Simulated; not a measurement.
# Cs2Os2Br6, a composed functional: a self-consistent calculation at fixed positions

Program: an electronic-structure code (development build), plane waves with its own PAW datasets. The cell is a known structure type with other elements put in, then strained and with its atoms displaced. It was generated, and needn't be a real material.

## Input

Lengths are in Å, energies in eV and positions fractional. Keys for the starting density, mixing and convergence are left out.

```yaml
crystal:
  lattice:
    - [7.49373, 0.004521, 0.016274]
    - [-3.74295, 6.480202, -0.033442]
    - [0.013583, -0.024387, 6.284348]
  atoms:
    - { symbol: Cs, position: [0.281925, 0.614471, 0.705701] }
    - { symbol: Cs, position: [0.631962, 0.31693, 0.262537] }
    - { symbol: Os, position: [0.022573, 0.031398, 0.012776] }
    - { symbol: Os, position: [0.934787, 0.985306, 0.477014] }
    - { symbol: Br, position: [0.163873, 0.305743, 0.2686] }
    - { symbol: Br, position: [0.805691, 0.133002, 0.751747] }
    - { symbol: Br, position: [0.652722, 0.832461, 0.293094] }
    - { symbol: Br, position: [0.855536, 0.688781, 0.746681] }
    - { symbol: Br, position: [0.177333, 0.857809, 0.237295] }
    - { symbol: Br, position: [0.275552, 0.15829, 0.725631] }
kpoints:
  mp_grid: { grid: [2, 2, 2], shift: [0, 0, 0] }
magnetization:
  spin_polarized: false
scf:
  occupations: { method: fermi_dirac }
hamiltonian:
  pseudopotentials: { kind: paw }
  xc:
    exchange: hjs_pbesol
    correlation: pbesol
    exx: { coeff: 0.201, omega: 0.182 }
basis:
  ecutwfc: 420
```

## Result

The hybrid ran on the mesh above. Its free energy and density were then corrected to a 3×3×3 mesh, by adding the change that a PBEsol run showed between the two meshes.

- Free energy: -50270.7729 eV per cell, -5027.0773 eV per atom (its zero depends on the PAW datasets)
- Valence electrons: 92
- k-points at the start of the run: 8
- Spin: not polarised

Electrons near each atom are the smooth valence density's integral over a sphere (radii in Å: Cs 1.40, Os 1.40, Br 1.40). The spheres may overlap, only waves up to 11 Å⁻¹ are summed, and the values aren't ionic charges.

| Atom | Electrons |
|---|---|
| Cs 1 | 6.69 |
| Cs 2 | 6.68 |
| Os 3 | 14.76 |
| Os 4 | 15.04 |
| Br 5 | 6.30 |
| Br 6 | 6.16 |
| Br 7 | 6.50 |
| Br 8 | 6.11 |
| Br 9 | 6.12 |
| Br 10 | 6.22 |

Long-wave Fourier components of the smooth valence density, as its integral over the cell times exp(-iG·r), in electrons:

| h k l | d, Å | Re | Im |
|---|---|---|---|
| 1 0 0 | 6.491 | 27.5 | 0.80 |
| 1 -1 0 | 6.484 | 29.4 | 5.52 |
| 0 1 0 | 6.482 | 29.2 | -2.76 |
| 0 0 1 | 6.284 | -4.95 | -3.16 |
| 1 -1 1 | 4.530 | -2.13 | -7.67 |
| 0 1 -1 | 4.530 | 2.55 | 0.23 |
| 1 0 -1 | 4.515 | 0.85 | -7.58 |
| 1 0 1 | 4.515 | 3.66 | -3.77 |
| 1 -1 -1 | 4.495 | 1.97 | -2.98 |
| 0 1 1 | 4.495 | -1.20 | -8.04 |
| 2 -1 0 | 3.747 | 19.9 | 4.26 |
| 1 1 0 | 3.746 | 19.4 | 4.45 |
| 1 -2 0 | 3.742 | 21.9 | 5.97 |
| 2 0 0 | 3.246 | 1.58 | -0.06 |

This state isn't known to be the ground state.
